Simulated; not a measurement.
# RuSe4SnCu2, PBE: a self-consistent calculation at fixed positions

Program: an electronic-structure code (development build), plane waves with its own PAW datasets. The cell is a known structure type with other elements put in, at an estimated volume. It was generated, and needn't be a real material.

## Input

Lengths are in Å, energies in eV and positions fractional. Keys for the starting density, mixing and convergence are left out.

```yaml
crystal:
  lattice:
    - [0.0, 5.701043, 0.0]
    - [5.701043, 0.0, 0.0]
    - [2.850522, 2.850522, -5.690683]
  atoms:
    - { symbol: Ru, position: [0.0, 0.0, 0.0] }
    - { symbol: Se, position: [0.3702, 0.3702, 0.7384] }
    - { symbol: Se, position: [0.6298, 0.1086, 0.2616] }
    - { symbol: Se, position: [0.8914, 0.8914, 0.7384] }
    - { symbol: Se, position: [0.1086, 0.6298, 0.2616] }
    - { symbol: Sn, position: [0.5, 0.5, 0.0] }
    - { symbol: Cu, position: [0.75, 0.25, 0.5] }
    - { symbol: Cu, position: [0.25, 0.75, 0.5] }
kpoints:
  mp_grid: { grid: [4, 4, 3], shift: [0.5, 0.5, 0.0] }
magnetization:
  spin_polarized: false
scf:
  occupations: { method: fermi_dirac }
  lower_state_search: "off"
hamiltonian:
  pseudopotentials: { kind: paw }
  xc: pbe
basis:
  ecutwfc: 420
```

## Result

- Free energy: -47030.1388 eV per cell, -5878.7673 eV per atom (its zero depends on the PAW datasets)
- Energy extrapolated to zero smearing: -47030.0494 eV per cell
- Valence electrons: 132
- k-points at the start of the run: 16
- Spin: not polarised

Electrons near each atom are the smooth valence density's integral over a sphere (radii in Å: Ru 1.40, Se 1.40, Sn 1.40, Cu 1.40). The spheres may overlap, only waves up to 11 Å⁻¹ are summed, and the values aren't ionic charges.

| Atom | Electrons |
|---|---|
| Ru 1 | 15.14 |
| Se 2 | 15.16 |
| Se 3 | 15.16 |
| Se 4 | 15.16 |
| Se 5 | 15.16 |
| Sn 6 | 12.34 |
| Cu 7 | 18.58 |
| Cu 8 | 18.58 |

Long-wave Fourier components of the smooth valence density, as its integral over the cell times exp(-iG·r), in electrons:

| h k l | d, Å | Re | Im |
|---|---|---|---|
| 0 0 1 | 5.691 | -13.7 | 0.00 |
| 0 1 0 | 5.097 | 4.60 | 0.00 |
| 0 1 1 | 5.097 | 4.60 | 0.00 |
| 1 0 0 | 5.097 | 4.60 | 0.00 |
| 1 0 1 | 5.097 | 4.60 | 0.00 |
| 1 1 1 | 4.031 | -10.4 | 0.00 |
| 1 -1 0 | 4.031 | -10.4 | 0.00 |
| 1 1 0 | 3.289 | 49.4 | 45.6 |
| 1 1 2 | 3.289 | 49.4 | -45.6 |
| 1 -1 1 | 3.289 | 49.4 | 45.6 |
| 1 -1 -1 | 3.289 | 49.4 | -45.6 |
| 0 1 2 | 3.158 | -0.66 | 0.00 |
| 0 1 -1 | 3.158 | -0.66 | 0.00 |
| 1 0 2 | 3.158 | -0.66 | 0.00 |

This state isn't known to be the ground state.
